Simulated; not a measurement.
# Si2Cu2Te2, a composed functional: a self-consistent calculation at fixed positions

Program: an electronic-structure code (development build), plane waves with its own PAW datasets. The cell is a known structure type with other elements put in, at an estimated volume. It was generated, and needn't be a real material.

## Input

Lengths are in Å, energies in eV and positions fractional. Keys for the starting density, mixing and convergence are left out.

```yaml
crystal:
  lattice:
    - [3.624399, 0.0, 0.0]
    - [0.0, 3.624399, 0.0]
    - [0.0, 0.0, 9.390043]
  atoms:
    - { symbol: Si, position: [0.0, 0.0, 0.0] }
    - { symbol: Si, position: [0.5, 0.5, 0.0] }
    - { symbol: Cu, position: [0.0, 0.5, 0.23] }
    - { symbol: Cu, position: [0.5, 0.0, 0.77] }
    - { symbol: Te, position: [0.0, 0.5, 0.64] }
    - { symbol: Te, position: [0.5, 0.0, 0.36] }
kpoints:
  mp_grid: { grid: [3, 3, 1], shift: [0, 0, 0] }
magnetization:
  spin_polarized: false
scf:
  occupations: { method: fermi_dirac }
hamiltonian:
  pseudopotentials: { kind: paw }
  xc:
    exchange: pbe
    correlation: pbe
    exx: { coeff: 0.321, omega: 0.183 }
basis:
  ecutwfc: 420
```

## Result

The hybrid ran on the mesh above. Its free energy and density were then corrected to a 5×5×2 mesh, by adding the change that a PBE run showed between the two meshes.

- Free energy: -28489.4921 eV per cell, -4748.2487 eV per atom (its zero depends on the PAW datasets)
- Valence electrons: 78
- k-points at the start of the run: 3
- Spin: not polarised

Electrons near each atom are the smooth valence density's integral over a sphere (radii in Å: Si 1.40, Cu 1.40, Te 1.40). The spheres may overlap, only waves up to 11 Å⁻¹ are summed, and the values aren't ionic charges.

| Atom | Electrons |
|---|---|
| Si 1 | 3.17 |
| Si 2 | 3.17 |
| Cu 3 | 18.36 |
| Cu 4 | 18.36 |
| Te 5 | 13.94 |
| Te 6 | 13.94 |

Long-wave Fourier components of the smooth valence density, as its integral over the cell times exp(-iG·r), in electrons:

| h k l | d, Å | Re | Im |
|---|---|---|---|
| 0 0 1 | 9.390 | -7.48 | 0.00 |
| 0 0 2 | 4.695 | -32.6 | 0.00 |
| 0 1 1 | 3.381 | 0.00 | 14.5 |
| 0 1 -1 | 3.381 | 0.00 | -14.5 |
| 1 0 1 | 3.381 | 0.00 | -14.5 |
| 1 0 -1 | 3.381 | 0.00 | 14.5 |
| 0 0 3 | 3.130 | 8.29 | 0.00 |
| 0 1 2 | 2.869 | 0.00 | 24.7 |
| 0 1 -2 | 2.869 | 0.00 | -24.7 |
| 1 0 2 | 2.869 | 0.00 | -24.7 |
| 1 0 -2 | 2.869 | 0.00 | 24.7 |
| 1 1 0 | 2.563 | -42.1 | 0.00 |
| 1 -1 0 | 2.563 | -42.1 | 0.00 |
| 1 1 1 | 2.472 | 7.32 | 0.00 |

This state isn't known to be the ground state.
